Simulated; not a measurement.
# Bi2, r2SCAN: a self-consistent calculation at fixed positions

Program: an electronic-structure code (development build), plane waves with its own PAW datasets. The cell is a known structure type with other elements put in, then strained and with its atoms displaced. It was generated, and needn't be a real material.

## Input

Lengths are in Å, energies in eV and positions fractional. Keys for the starting density, mixing and convergence are left out.

```yaml
crystal:
  lattice:
    - [1.842533, 3.152626, 0.015814]
    - [-1.856568, 3.160729, -0.021783]
    - [0.060713, -0.005565, 5.992373]
  atoms:
    - { symbol: Bi, position: [0.394079, 0.274134, 0.242434] }
    - { symbol: Bi, position: [0.500278, 0.7631, 0.650381] }
kpoints:
  mp_grid: { grid: [6, 6, 3], shift: [0.5, 0.0, 0.5] }
magnetization:
  spin_polarized: false
scf:
  occupations: { method: fermi_dirac, width: 0.1442 }
  lower_state_search: "off"
hamiltonian:
  pseudopotentials: { kind: paw }
  xc: r2scan
basis:
  ecutwfc: 500
```

## Result

- Free energy: -24821.4222 eV per cell, -12410.7111 eV per atom (its zero depends on the PAW datasets)
- Energy extrapolated to zero smearing: -24821.3591 eV per cell
- Valence electrons: 30
- k-points at the start of the run: 54
- Spin: not polarised

Electrons near each atom are the smooth valence density's integral over a sphere (radii in Å: Bi 1.40). The spheres may overlap, only waves up to 11 Å⁻¹ are summed, and the values aren't ionic charges.

| Atom | Electrons |
|---|---|
| Bi 1 | 12.76 |
| Bi 2 | 12.76 |

Long-wave Fourier components of the smooth valence density, as its integral over the cell times exp(-iG·r), in electrons:

| h k l | d, Å | Re | Im |
|---|---|---|---|
| 0 0 1 | 5.991 | -6.71 | -2.35 |
| 0 1 0 | 3.197 | -0.56 | 0.07 |
| 1 0 0 | 3.185 | -14.9 | -5.14 |
| 1 1 0 | 3.157 | -4.76 | -1.04 |
| 0 0 2 | 2.996 | -10.3 | -8.19 |
| 0 1 -1 | 2.843 | 12.9 | -6.28 |
| 1 0 1 | 2.832 | -0.47 | -0.37 |
| 0 1 1 | 2.799 | -13.5 | -3.01 |
| 1 1 -1 | 2.795 | -12.0 | 1.47 |
| 1 0 -1 | 2.793 | 8.52 | -0.04 |
| 1 1 1 | 2.791 | 12.3 | 7.59 |
| 0 1 -2 | 2.207 | -3.73 | 3.77 |
| 1 0 2 | 2.200 | 5.35 | 8.43 |
| 1 1 -2 | 2.175 | 6.95 | -3.43 |

This state isn't known to be the ground state.
